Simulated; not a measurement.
# F8P2In2, r2SCAN with spin-orbit coupling: a self-consistent calculation at fixed positions

Program: an electronic-structure code (development build), plane waves with its own PAW datasets. The cell is a known structure type with other elements put in, then strained and with its atoms displaced. It was generated, and needn't be a real material.

## Input

Lengths are in Å, energies in eV and positions fractional. Keys for the starting density, mixing and convergence are left out.

```yaml
crystal:
  lattice:
    - [2.901849, 4.179328, 0.027111]
    - [2.953556, -4.214287, -0.169224]
    - [0.181176, -0.169226, -7.28587]
  atoms:
    - { symbol: F, position: [0.766232, 0.780324, 0.751016] }
    - { symbol: F, position: [0.293973, 0.230809, 0.269052] }
    - { symbol: F, position: [0.797195, 0.736023, 0.229637] }
    - { symbol: F, position: [0.280352, 0.294636, 0.764957] }
    - { symbol: P, position: [0.349644, 0.637466, 0.752025] }
    - { symbol: P, position: [0.660855, 0.360541, 0.197768] }
    - { symbol: In, position: [0.958941, 0.958677, 0.017062] }
    - { symbol: In, position: [0.96277, 0.984938, 0.495124] }
    - { symbol: F, position: [0.221563, 0.739346, 0.9505] }
    - { symbol: F, position: [0.785349, 0.245581, 0.430828] }
    - { symbol: F, position: [0.72737, 0.203298, 0.049586] }
    - { symbol: F, position: [0.229712, 0.772219, 0.534755] }
kpoints:
  mp_grid: { grid: [4, 4, 3], shift: [0.0, 0.5, 0.0] }
magnetization:
  noncollinear: true
  spin_orbit: true
scf:
  occupations: { method: fermi_dirac, width: 0.064 }
hamiltonian:
  pseudopotentials: { kind: paw_fr }
  xc: r2scan
basis:
  ecutwfc: 500
```

## Result

- Free energy: -19189.0215 eV per cell, -1599.0851 eV per atom (its zero depends on the PAW datasets)
- Energy extrapolated to zero smearing: -19189.0118 eV per cell
- Valence electrons: 92
- k-points at the start of the run: 24
- Spin: spinor wavefunctions, with every site's spin moment under 0.01 μB

Electrons near each atom are the smooth valence density's integral over a sphere (radii in Å: F 0.96, P 1.39, In 1.40). The spheres may overlap, only waves up to 11 Å⁻¹ are summed, and the values aren't ionic charges.

| Atom | Electrons |
|---|---|
| F 1 | 6.76 |
| F 2 | 6.75 |
| F 3 | 6.89 |
| F 4 | 6.78 |
| P 5 | 5.68 |
| P 6 | 6.77 |
| In 7 | 11.95 |
| In 8 | 11.78 |
| F 9 | 6.79 |
| F 10 | 6.80 |
| F 11 | 6.97 |
| F 12 | 6.78 |

Long-wave Fourier components of the smooth valence density, as its integral over the cell times exp(-iG·r), in electrons:

| h k l | d, Å | Re | Im |
|---|---|---|---|
| 0 0 1 | 7.274 | 2.12 | -2.67 |
| 0 1 0 | 4.822 | 17.9 | 3.90 |
| 1 0 0 | 4.775 | 18.1 | 4.91 |
| 1 -1 0 | 4.193 | 17.0 | -2.17 |
| 0 1 1 | 4.148 | -12.3 | -0.74 |
| 1 0 1 | 4.016 | 9.63 | 0.35 |
| 1 0 -1 | 3.967 | -13.5 | 4.08 |
| 0 1 -1 | 3.901 | 10.1 | 4.13 |
| 1 -1 -1 | 3.708 | 8.74 | -2.48 |
| 0 0 2 | 3.637 | 8.91 | 0.49 |
| 1 -1 1 | 3.562 | -7.65 | -0.49 |
| 0 1 2 | 3.001 | 22.0 | 1.95 |
| 1 1 0 | 2.925 | 16.7 | 14.1 |
| 1 0 2 | 2.912 | 21.9 | 2.19 |

This state isn't known to be the ground state.
